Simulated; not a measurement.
# Bi4Ni4Y4, PBE with spin-orbit coupling: a self-consistent calculation at fixed positions

Program: an electronic-structure code (development build), plane waves with its own PAW datasets. The cell is a known structure type with other elements put in, then strained and with its atoms displaced. It was generated, and needn't be a real material.

## Input

Lengths are in Å, energies in eV and positions fractional. Keys for the starting density, mixing and convergence are left out.

```yaml
crystal:
  lattice:
    - [7.346901, -0.101812, 0.141396]
    - [-0.06347, 4.64878, -0.001891]
    - [0.152098, -0.003263, 7.96939]
  atoms:
    - { symbol: Bi, position: [0.252174, 0.308267, 0.39881] }
    - { symbol: Bi, position: [0.230323, 0.779353, 0.915193] }
    - { symbol: Bi, position: [0.776924, 0.27731, 0.069051] }
    - { symbol: Bi, position: [0.69867, 0.79734, 0.576415] }
    - { symbol: Ni, position: [0.208012, 0.28757, 0.059027] }
    - { symbol: Ni, position: [0.278344, 0.781142, 0.55405] }
    - { symbol: Ni, position: [0.702885, 0.237692, 0.391546] }
    - { symbol: Ni, position: [0.799101, 0.765849, 0.934506] }
    - { symbol: "Y", position: [0.011803, 0.345791, 0.694693] }
    - { symbol: "Y", position: [0.469697, 0.7487, 0.175254] }
    - { symbol: "Y", position: [0.534174, 0.224543, 0.779539] }
    - { symbol: "Y", position: [0.022238, 0.681874, 0.296604] }
kpoints:
  mp_grid: { grid: [3, 4, 3], shift: [0.5, 0.5, 0.5] }
magnetization:
  noncollinear: true
  spin_orbit: true
scf:
  occupations: { method: methfessel_paxton, width: 0.1455 }
hamiltonian:
  pseudopotentials: { kind: paw_fr }
  xc: pbe
basis:
  ecutwfc: 420
```

## Result

- Free energy: -88514.2767 eV per cell, -7376.1897 eV per atom (its zero depends on the PAW datasets)
- Energy extrapolated to zero smearing: -88514.2789 eV per cell
- Valence electrons: 176
- k-points at the start of the run: 18
- Spin: spinor wavefunctions, with every site's spin moment under 0.01 μB

Electrons near each atom are the smooth valence density's integral over a sphere (radii in Å: Bi 1.40, Ni 1.38, Y 1.40). The spheres may overlap, only waves up to 11 Å⁻¹ are summed, and the values aren't ionic charges.

| Atom | Electrons |
|---|---|
| Bi 1 | 13.24 |
| Bi 2 | 13.16 |
| Bi 3 | 13.16 |
| Bi 4 | 13.09 |
| Ni 5 | 17.57 |
| Ni 6 | 17.53 |
| Ni 7 | 17.47 |
| Ni 8 | 17.54 |
| Y 9 | 8.86 |
| Y 10 | 8.91 |
| Y 11 | 8.90 |
| Y 12 | 9.00 |

Long-wave Fourier components of the smooth valence density, as the integral over the cell of the density times exp(-iG·r), in electrons:

| h k l | d, Å | Re | Im |
|---|---|---|---|
| 0 0 1 | 7.965 | 3.34 | -4.39 |
| 1 0 0 | 7.341 | 1.39 | -3.22 |
| 1 0 1 | 5.504 | 9.25 | 2.69 |
| 1 0 -1 | 5.298 | 12.9 | 2.89 |
| 0 1 0 | 4.647 | -4.85 | 1.15 |
| 0 1 -1 | 4.014 | 18.5 | -9.39 |
| 0 1 1 | 4.014 | -24.5 | 6.01 |
| 0 0 2 | 3.982 | 35.7 | 5.15 |
| 1 -1 0 | 3.976 | -14.9 | 7.48 |
| 1 1 0 | 3.879 | -5.19 | 6.51 |
| 2 0 0 | 3.670 | -62.5 | -9.77 |
| 1 -1 1 | 3.588 | 25.1 | -0.07 |
| 1 0 2 | 3.558 | -10.4 | -2.54 |
| 1 -1 -1 | 3.529 | 17.6 | -3.92 |

This state isn't known to be the ground state.
